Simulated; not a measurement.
# Tl6Ge5Mg, PBE: a self-consistent calculation at fixed positions

Program: an electronic-structure code (development build), plane waves with its own PAW datasets. The cell is a crystal's, with a point defect. It was generated, and needn't be a real material.

## Input

Lengths are in Å, energies in eV and positions fractional. Keys for the starting density, mixing and convergence are left out.

```yaml
crystal:
  lattice:
    - [6.112728, -0.118475, 0.009848]
    - [-3.158967, 5.468889, -0.026677]
    - [0.015041, -0.038361, 9.047763]
  atoms:
    - { symbol: Tl, position: [0.320747, 0.708011, 0.049444] }
    - { symbol: Tl, position: [0.627199, 0.256884, 0.01077] }
    - { symbol: Ge, position: [0.941516, 0.480833, 0.270785] }
    - { symbol: Ge, position: [0.527772, 0.952125, 0.262917] }
    - { symbol: Ge, position: [0.502928, 0.50223, 0.228842] }
    - { symbol: Ge, position: [0.484596, 0.017841, 0.720902] }
    - { symbol: Ge, position: [0.555024, 0.509158, 0.771842] }
    - { symbol: Tl, position: [0.958001, 0.935002, 0.377796] }
    - { symbol: Tl, position: [0.050644, 0.036391, 0.666315] }
    - { symbol: Mg, position: [0.021074, 0.009841, 0.039209] }
    - { symbol: Tl, position: [0.388613, 0.720177, 0.453729] }
    - { symbol: Tl, position: [0.659243, 0.343783, 0.499388] }
kpoints:
  mp_grid: { grid: [4, 4, 2], shift: [0.5, 0.5, 0.0] }
magnetization:
  spin_polarized: false
scf:
  occupations: { method: fermi_dirac }
  lower_state_search: "off"
hamiltonian:
  pseudopotentials: { kind: paw }
  xc: pbe
basis:
  ecutwfc: 420
```

## Result

- Free energy: -92054.5001 eV per cell, -7671.2083 eV per atom (its zero depends on the PAW datasets)
- Energy extrapolated to zero smearing: -92054.4049 eV per cell
- Valence electrons: 158
- k-points at the start of the run: 16
- Spin: not polarised

Electrons near each atom are the smooth valence density's integral over a sphere (radii in Å: Tl 1.40, Ge 1.40, Mg 1.40). The spheres may overlap, only waves up to 11 Å⁻¹ are summed, and the values aren't ionic charges.

| Atom | Electrons |
|---|---|
| Tl 1 | 11.50 |
| Tl 2 | 11.36 |
| Ge 3 | 12.90 |
| Ge 4 | 13.52 |
| Ge 5 | 12.89 |
| Ge 6 | 12.72 |
| Ge 7 | 12.56 |
| Tl 8 | 11.43 |
| Tl 9 | 11.33 |
| Mg 10 | 8.68 |
| Tl 11 | 11.66 |
| Tl 12 | 11.44 |

Long-wave Fourier components of the smooth valence density, as its integral over the cell times exp(-iG·r), in electrons:

| h k l | d, Å | Re | Im |
|---|---|---|---|
| 0 0 1 | 9.047 | -7.21 | -21.5 |
| 1 -1 0 | 5.409 | -5.79 | -7.73 |
| 0 1 0 | 5.407 | 4.68 | 4.13 |
| 1 0 0 | 5.234 | -33.0 | 8.01 |
| 0 1 -1 | 4.658 | -15.7 | -16.8 |
| 1 -1 1 | 4.656 | 10.0 | 14.1 |
| 1 -1 -1 | 4.628 | -13.1 | -13.0 |
| 0 1 1 | 4.624 | 8.60 | 9.39 |
| 1 0 -1 | 4.533 | -6.89 | 1.85 |
| 1 0 1 | 4.528 | 0.56 | -11.5 |
| 0 0 2 | 4.524 | -18.3 | -3.33 |
| 0 1 -2 | 3.483 | 12.3 | 4.83 |
| 1 -1 2 | 3.482 | -6.42 | -1.57 |
| 1 -1 -2 | 3.458 | -3.69 | 0.44 |

This state isn't known to be the ground state.
